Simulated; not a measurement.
# Zr2Br2, PBE: a self-consistent calculation at fixed positions

Program: an electronic-structure code (development build), plane waves with its own PAW datasets. The cell is strained, with displaced atoms. It was generated, and needn't be a real material.

## Input

Lengths are in Å, energies in eV and positions fractional. Keys for the starting density, mixing and convergence are left out.

```yaml
crystal:
  lattice:
    - [3.425787, -0.006707, 0.014572]
    - [-1.718702, 2.977279, -0.005227]
    - [-1.675908, 1.001013, 9.160115]
  atoms:
    - { symbol: Zr, position: [0.214467, 0.790261, 0.630146] }
    - { symbol: Zr, position: [0.718895, 0.162045, 0.374872] }
    - { symbol: Br, position: [0.430864, 0.624733, 0.176085] }
    - { symbol: Br, position: [0.614265, 0.357573, 0.809982] }
kpoints:
  mp_grid: { grid: [6, 6, 2], shift: [0.0, 0.5, 0.5] }
magnetization:
  spin_polarized: false
scf:
  occupations: { method: fermi_dirac }
  lower_state_search: "off"
hamiltonian:
  pseudopotentials: { kind: paw }
  xc: pbe
basis:
  ecutwfc: 420
```

## Result

- Free energy: -13937.2483 eV per cell, -3484.3121 eV per atom (its zero depends on the PAW datasets)
- Energy extrapolated to zero smearing: -13937.2249 eV per cell
- Valence electrons: 38
- k-points at the start of the run: 36
- Spin: not polarised

Electrons near each atom are the smooth valence density's integral over a sphere (radii in Å: Zr 1.40, Br 1.40). The spheres may overlap, only waves up to 11 Å⁻¹ are summed, and the values aren't ionic charges.

| Atom | Electrons |
|---|---|
| Zr 1 | 10.21 |
| Zr 2 | 10.09 |
| Br 3 | 6.25 |
| Br 4 | 6.35 |

Long-wave Fourier components of the smooth valence density, as its integral over the cell times exp(-iG·r), in electrons:

| h k l | d, Å | Re | Im |
|---|---|---|---|
| 0 0 1 | 9.166 | -10.1 | 0.47 |
| 0 0 2 | 4.583 | -6.66 | -0.59 |
| 0 0 3 | 3.055 | 3.31 | -1.15 |
| 0 1 0 | 2.956 | 0.84 | 0.51 |
| 1 -1 -1 | 2.954 | -0.50 | 1.45 |
| 1 0 0 | 2.949 | -4.37 | 0.70 |
| 1 -1 0 | 2.910 | -9.56 | -0.81 |
| 0 1 1 | 2.908 | -8.32 | -1.21 |
| 1 0 -1 | 2.892 | -7.23 | -2.00 |
| 1 0 1 | 2.729 | 3.28 | 1.82 |
| 0 1 -1 | 2.728 | -0.54 | 0.59 |
| 1 -1 -2 | 2.723 | 0.71 | 1.50 |
| 1 -1 1 | 2.623 | 13.2 | -0.26 |
| 0 1 2 | 2.618 | 13.0 | 1.64 |

This state isn't known to be the ground state.
